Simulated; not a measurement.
# Te6ReK2, a composed functional: a self-consistent calculation at fixed positions

Program: an electronic-structure code (development build), plane waves with its own PAW datasets. The cell is a known structure type with other elements put in, at an estimated volume. It was generated, and needn't be a real material.

## Input

Lengths are in Å, energies in eV and positions fractional. Keys for the starting density, mixing and convergence are left out.

```yaml
crystal:
  lattice:
    - [3.59181889, 6.22120829, 0.0]
    - [-3.59181889, 6.22120829, 0.0]
    - [0.0, 0.0, 5.63424863]
  atoms:
    - { symbol: Te, position: [0.1617, 0.6766, 0.7724] }
    - { symbol: Te, position: [0.1617, 0.1617, 0.7724] }
    - { symbol: Te, position: [0.6766, 0.1617, 0.7724] }
    - { symbol: Te, position: [0.8383, 0.3234, 0.2276] }
    - { symbol: Te, position: [0.3234, 0.8383, 0.2276] }
    - { symbol: Te, position: [0.8383, 0.8383, 0.2276] }
    - { symbol: Re, position: [0.0, 0.0, 0.0] }
    - { symbol: K, position: [0.3333, 0.3334, 0.3007] }
    - { symbol: K, position: [0.6667, 0.6666, 0.6993] }
kpoints:
  mp_grid: { grid: [3, 3, 3], shift: [0.0, 0.0, 0.0] }
magnetization:
  spin_polarized: false
scf:
  occupations: { method: fermi_dirac, width: 0.1471 }
  lower_state_search: "off"
hamiltonian:
  pseudopotentials: { kind: paw }
  xc:
    exchange: { pbe: { weight: 1.0, kappa: 0.724, mu: 0.2615 } }
    correlation: pbe
basis:
  ecutwfc: 420
```

## Result

- Free energy: -56100.0024 eV per cell, -6233.3336 eV per atom (its zero depends on the PAW datasets)
- Energy extrapolated to zero smearing: -56099.7409 eV per cell
- Valence electrons: 129
- k-points at the start of the run: 10
- Spin: not polarised

Electrons near each atom are the smooth valence density's integral over a sphere (radii in Å: Te 1.40, Re 1.40, K 1.40). The spheres may overlap, only waves up to 11 Å⁻¹ are summed, and the values aren't ionic charges.

| Atom | Electrons |
|---|---|
| Te 1 | 14.26 |
| Te 2 | 14.26 |
| Te 3 | 14.26 |
| Te 4 | 14.26 |
| Te 5 | 14.26 |
| Te 6 | 14.26 |
| Re 7 | 14.88 |
| K 8 | 7.87 |
| K 9 | 7.87 |

Long-wave Fourier components of the smooth valence density, as its integral over the cell times exp(-iG·r), in electrons:

| h k l | d, Å | Re | Im |
|---|---|---|---|
| 0 1 0 | 6.221 | 22.2 | 0.00 |
| 1 0 0 | 6.221 | 22.2 | 0.00 |
| 1 1 0 | 6.221 | 22.2 | 0.00 |
| 0 0 1 | 5.634 | 19.1 | 0.00 |
| 0 1 1 | 4.176 | 23.3 | 0.00 |
| 0 1 -1 | 4.176 | 6.44 | 0.00 |
| 1 0 1 | 4.176 | 23.3 | 0.00 |
| 1 0 -1 | 4.176 | 6.44 | 0.00 |
| 1 1 1 | 4.176 | 6.44 | 0.00 |
| 1 1 -1 | 4.176 | 23.3 | 0.00 |
| 1 2 0 | 3.592 | -0.03 | 0.00 |
| 1 -1 0 | 3.592 | -0.03 | 0.00 |
| 2 1 0 | 3.592 | -0.03 | 0.00 |
| 0 2 0 | 3.111 | -25.3 | 0.00 |

This state isn't known to be the ground state.
